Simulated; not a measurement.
# Ru2PrGe2, r2SCAN: a self-consistent calculation at fixed positions

Program: an electronic-structure code (development build), plane waves with its own PAW datasets. The cell matches entry 1538019 of the Crystallography Open Database, at 1.024 times its volume per atom.

## Input

Lengths are in Å, energies in eV and positions fractional. Keys for the starting density, mixing and convergence are left out.

```yaml
crystal:
  lattice:
    - [-2.14840626, 2.14840626, 5.05074537]
    - [2.14840626, -2.14840626, 5.05074537]
    - [2.14840626, 2.14840626, -5.05074537]
  atoms:
    - { symbol: Ru, position: [0.75, 0.25, 0.5], spin: 2.0 }
    - { symbol: Ru, position: [0.25, 0.75, 0.5], spin: 2.0 }
    - { symbol: Pr, position: [0.0, 0.0, 0.0], spin: 2.0 }
    - { symbol: Ge, position: [0.375, 0.375, 0.0] }
    - { symbol: Ge, position: [0.625, 0.625, 0.0] }
kpoints:
  mp_grid: { grid: [5, 5, 6], shift: [0.0, 0.0, 0.5] }
magnetization:
  spin_polarized: true
scf:
  occupations: { method: fermi_dirac }
hamiltonian:
  pseudopotentials: { kind: paw }
  xc: r2scan
basis:
  ecutwfc: 500
```

## Result

- Free energy: -27339.4355 eV per cell, -5467.8871 eV per atom (its zero depends on the PAW datasets)
- Energy extrapolated to zero smearing: -27339.3692 eV per cell
- Valence electrons: 73
- k-points at the start of the run: 75 (the crystal's symmetry wasn't imposed)
- Spin: collinear
- Total spin moment of the cell: about 2.2 μB

Electrons near each atom are the smooth valence density's integral over a sphere (radii in Å: Ru 1.40, Pr 1.40, Ge 1.40). The spheres may overlap, only waves up to 11 Å⁻¹ are summed, and the values aren't ionic charges. The spin moments are the program's own, from other spheres that don't overlap.

| Atom | Electrons | Spin moment, μB |
|---|---|---|
| Ru 1 | 15.26 | -0.07 |
| Ru 2 | 15.26 | -0.07 |
| Pr 3 | 10.40 | 2.20 |
| Ge 4 | 13.42 | 0.00 |
| Ge 5 | 13.42 | 0.00 |

Long-wave Fourier components of the smooth valence density, as its integral over the cell times exp(-iG·r), in electrons:

| h k l | d, Å | Re | Im |
|---|---|---|---|
| 1 1 -1 | 5.051 | -17.4 | 0.00 |
| 0 1 0 | 3.954 | -7.97 | 0.00 |
| 0 1 -1 | 3.954 | -7.96 | 0.00 |
| 1 0 0 | 3.954 | -7.96 | 0.00 |
| 1 0 -1 | 3.954 | -7.97 | 0.00 |
| 0 0 1 | 3.038 | 5.61 | 0.00 |
| 1 -1 0 | 3.038 | 5.61 | 0.00 |
| 1 2 -2 | 2.650 | 17.3 | 0.00 |
| 1 2 -1 | 2.650 | 17.3 | 0.00 |
| 2 1 -2 | 2.650 | 17.3 | 0.00 |
| 2 1 -1 | 2.650 | 17.3 | 0.00 |
| 0 2 -1 | 2.603 | 21.2 | 0.00 |
| 1 1 0 | 2.603 | 21.2 | 0.00 |
| 1 1 -2 | 2.603 | 21.2 | 0.00 |

This state isn't known to be the ground state. An open f shell has many self-consistent states, and a run often ends in a higher one.
